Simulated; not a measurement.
# Be2Mn6, PBE: a self-consistent calculation at fixed positions

Program: an electronic-structure code (development build), plane waves with its own PAW datasets. The cell is a known structure type with other elements put in, at an estimated volume. It was generated, and needn't be a real material.

## Input

Lengths are in Å, energies in eV and positions fractional. Keys for the starting density, mixing and convergence are left out.

```yaml
crystal:
  lattice:
    - [5.100111, 0.0, 0.0]
    - [-2.550056, 4.416829, 0.0]
    - [0.0, 0.0, 4.092928]
  atoms:
    - { symbol: Be, position: [0.3333, 0.6667, 0.25] }
    - { symbol: Be, position: [0.6666, 0.3333, 0.75] }
    - { symbol: Mn, position: [0.8373, 0.6746, 0.25] }
    - { symbol: Mn, position: [0.1627, 0.8373, 0.75] }
    - { symbol: Mn, position: [0.3254, 0.1627, 0.25] }
    - { symbol: Mn, position: [0.1627, 0.3254, 0.75] }
    - { symbol: Mn, position: [0.8373, 0.1627, 0.25] }
    - { symbol: Mn, position: [0.6746, 0.8373, 0.75] }
kpoints:
  mp_grid: { grid: [4, 4, 5], shift: [0.0, 0.0, 0.5] }
magnetization:
  spin_polarized: false
scf:
  occupations: { method: fermi_dirac }
  lower_state_search: "off"
hamiltonian:
  pseudopotentials: { kind: paw }
  xc: pbe
basis:
  ecutwfc: 420
```

## Result

- Free energy: -23577.4859 eV per cell, -2947.1857 eV per atom (its zero depends on the PAW datasets)
- Energy extrapolated to zero smearing: -23577.2547 eV per cell
- Valence electrons: 94
- k-points at the start of the run: 21
- Spin: not polarised

Electrons near each atom are the smooth valence density's integral over a sphere (radii in Å: Be 1.31, Mn 1.40). The spheres may overlap, only waves up to 11 Å⁻¹ are summed, and the values aren't ionic charges.

| Atom | Electrons |
|---|---|
| Be 1 | 2.09 |
| Be 2 | 2.09 |
| Mn 3 | 14.83 |
| Mn 4 | 14.83 |
| Mn 5 | 14.83 |
| Mn 6 | 14.83 |
| Mn 7 | 14.83 |
| Mn 8 | 14.83 |

Long-wave Fourier components of the smooth valence density, as its integral over the cell times exp(-iG·r), in electrons:

| h k l | d, Å | Re | Im |
|---|---|---|---|
| 0 1 0 | 4.417 | 13.5 | 0.00 |
| 1 0 0 | 4.417 | 13.5 | 0.00 |
| 1 -1 0 | 4.417 | 13.5 | 0.00 |
| 0 1 1 | 3.002 | -15.9 | 0.00 |
| 0 1 -1 | 3.002 | 15.9 | 0.00 |
| 1 0 1 | 3.002 | 15.9 | 0.00 |
| 1 0 -1 | 3.002 | -15.9 | 0.00 |
| 1 -1 1 | 3.002 | -15.9 | 0.00 |
| 1 -1 -1 | 3.002 | 15.9 | 0.00 |
| 1 1 0 | 2.550 | -17.7 | 0.00 |
| 1 -2 0 | 2.550 | -17.7 | 0.00 |
| 2 -1 0 | 2.550 | -17.7 | 0.00 |
| 0 2 0 | 2.208 | -24.7 | 0.00 |
| 2 0 0 | 2.208 | -24.7 | 0.00 |

This state isn't known to be the ground state.
